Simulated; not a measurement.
# Ta, BLYP: a self-consistent calculation at fixed positions

Program: an electronic-structure code (development build), plane waves with its own PAW datasets. The cell is a known structure type with other elements put in, at an estimated volume. It was generated, and needn't be a real material.

## Input

Lengths are in Å, energies in eV and positions fractional. Keys for the starting density, mixing and convergence are left out.

```yaml
crystal:
  lattice:
    - [-1.67583, 1.67583, 1.67583]
    - [1.67583, -1.67583, 1.67583]
    - [1.67583, 1.67583, -1.67583]
  atoms:
    - { symbol: Ta, position: [0.0, 0.0, 0.0] }
kpoints:
  mp_grid: { grid: [7, 7, 7], shift: [0.0, 0.0, 0.0] }
magnetization:
  spin_polarized: false
scf:
  occupations: { method: tetrahedron }
  lower_state_search: "off"
hamiltonian:
  pseudopotentials: { kind: paw }
  xc: blyp
basis:
  ecutwfc: 420
```

## Result

- Free energy: -9956.1384 eV per cell, -9956.1384 eV per atom (its zero depends on the PAW datasets)
- Valence electrons: 13
- k-points at the start of the run: 20
- Spin: not polarised

Electrons near each atom are the smooth valence density's integral over a sphere (radii in Å: Ta 1.40). The spheres may overlap, only waves up to 11 Å⁻¹ are summed, and the values aren't ionic charges.

| Atom | Electrons |
|---|---|
| Ta 1 | 11.31 |

Long-wave Fourier components of the smooth valence density, as its integral over the cell times exp(-iG·r), in electrons:

| h k l | d, Å | Re | Im |
|---|---|---|---|
| 0 0 1 | 2.370 | 4.70 | 0.00 |
| 0 1 0 | 2.370 | 4.70 | 0.00 |
| 0 1 -1 | 2.370 | 4.70 | 0.00 |
| 1 0 0 | 2.370 | 4.70 | 0.00 |
| 1 0 -1 | 2.370 | 4.70 | 0.00 |
| 1 -1 0 | 2.370 | 4.70 | 0.00 |
| 1 1 -1 | 1.676 | 2.24 | 0.00 |
| 1 -1 1 | 1.676 | 2.24 | 0.00 |
| 1 -1 -1 | 1.676 | 2.24 | 0.00 |
| 0 1 1 | 1.368 | 1.07 | 0.00 |
| 0 1 -2 | 1.368 | 1.07 | 0.00 |
| 0 2 -1 | 1.368 | 1.07 | 0.00 |
| 1 0 1 | 1.368 | 1.07 | 0.00 |
| 1 0 -2 | 1.368 | 1.07 | 0.00 |

This state isn't known to be the ground state.
